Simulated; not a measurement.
# Sr2Ag2As2, r2SCAN: a self-consistent calculation at fixed positions

Program: an electronic-structure code (development build), plane waves with its own PAW datasets. The cell is strained, with displaced atoms. It was generated, and needn't be a real material.

## Input

Lengths are in Å, energies in eV and positions fractional. Keys for the starting density, mixing and convergence are left out.

```yaml
crystal:
  lattice:
    - [4.498331, 0.003627, -0.07148]
    - [-2.246024, 3.870739, 0.084451]
    - [-0.130854, 0.102968, 7.970597]
  atoms:
    - { symbol: Sr, position: [0.998393, 0.000941, 0.007338] }
    - { symbol: Sr, position: [0.003305, 0.999463, 0.500602] }
    - { symbol: Ag, position: [0.328381, 0.659867, 0.75107] }
    - { symbol: Ag, position: [0.667437, 0.322403, 0.250399] }
    - { symbol: As, position: [0.333921, 0.667936, 0.252098] }
    - { symbol: As, position: [0.663149, 0.336636, 0.7527] }
kpoints:
  mp_grid: { grid: [5, 5, 3], shift: [0.0, 0.0, 0.0] }
magnetization:
  spin_polarized: false
scf:
  occupations: { method: fermi_dirac }
  lower_state_search: "off"
hamiltonian:
  pseudopotentials: { kind: paw }
  xc: r2scan
basis:
  ecutwfc: 500
```

## Result

- Free energy: -32052.5988 eV per cell, -5342.0998 eV per atom (its zero depends on the PAW datasets)
- Energy extrapolated to zero smearing: -32052.5954 eV per cell
- Valence electrons: 88
- k-points at the start of the run: 38
- Spin: not polarised

Electrons near each atom are the smooth valence density's integral over a sphere (radii in Å: Sr 1.40, Ag 1.40, As 1.40). The spheres may overlap, only waves up to 11 Å⁻¹ are summed, and the values aren't ionic charges.

| Atom | Electrons |
|---|---|
| Sr 1 | 8.07 |
| Sr 2 | 8.06 |
| Ag 3 | 18.23 |
| Ag 4 | 18.24 |
| As 5 | 14.26 |
| As 6 | 14.24 |

Long-wave Fourier components of the smooth valence density, as the integral over the cell of the density times exp(-iG·r), in electrons:

| h k l | d, Å | Re | Im |
|---|---|---|---|
| 0 0 1 | 7.966 | 0.12 | -0.35 |
| 0 0 2 | 3.983 | -41.2 | 0.37 |
| 1 0 0 | 3.892 | -14.4 | -0.37 |
| 1 -1 0 | 3.885 | -14.9 | 0.35 |
| 0 1 0 | 3.872 | -14.3 | -0.64 |
| 1 -1 -1 | 3.549 | 4.16 | -1.21 |
| 1 0 -1 | 3.518 | -5.33 | 0.43 |
| 0 1 1 | 3.518 | -5.16 | -2.10 |
| 1 0 1 | 3.476 | 5.20 | 0.26 |
| 0 1 -1 | 3.448 | 5.00 | 1.62 |
| 1 -1 1 | 3.437 | -4.21 | 1.26 |
| 1 -1 -2 | 2.839 | 30.8 | 0.46 |
| 0 1 2 | 2.812 | 30.0 | -0.33 |
| 1 0 -2 | 2.805 | 29.9 | 1.03 |

This state isn't known to be the ground state.
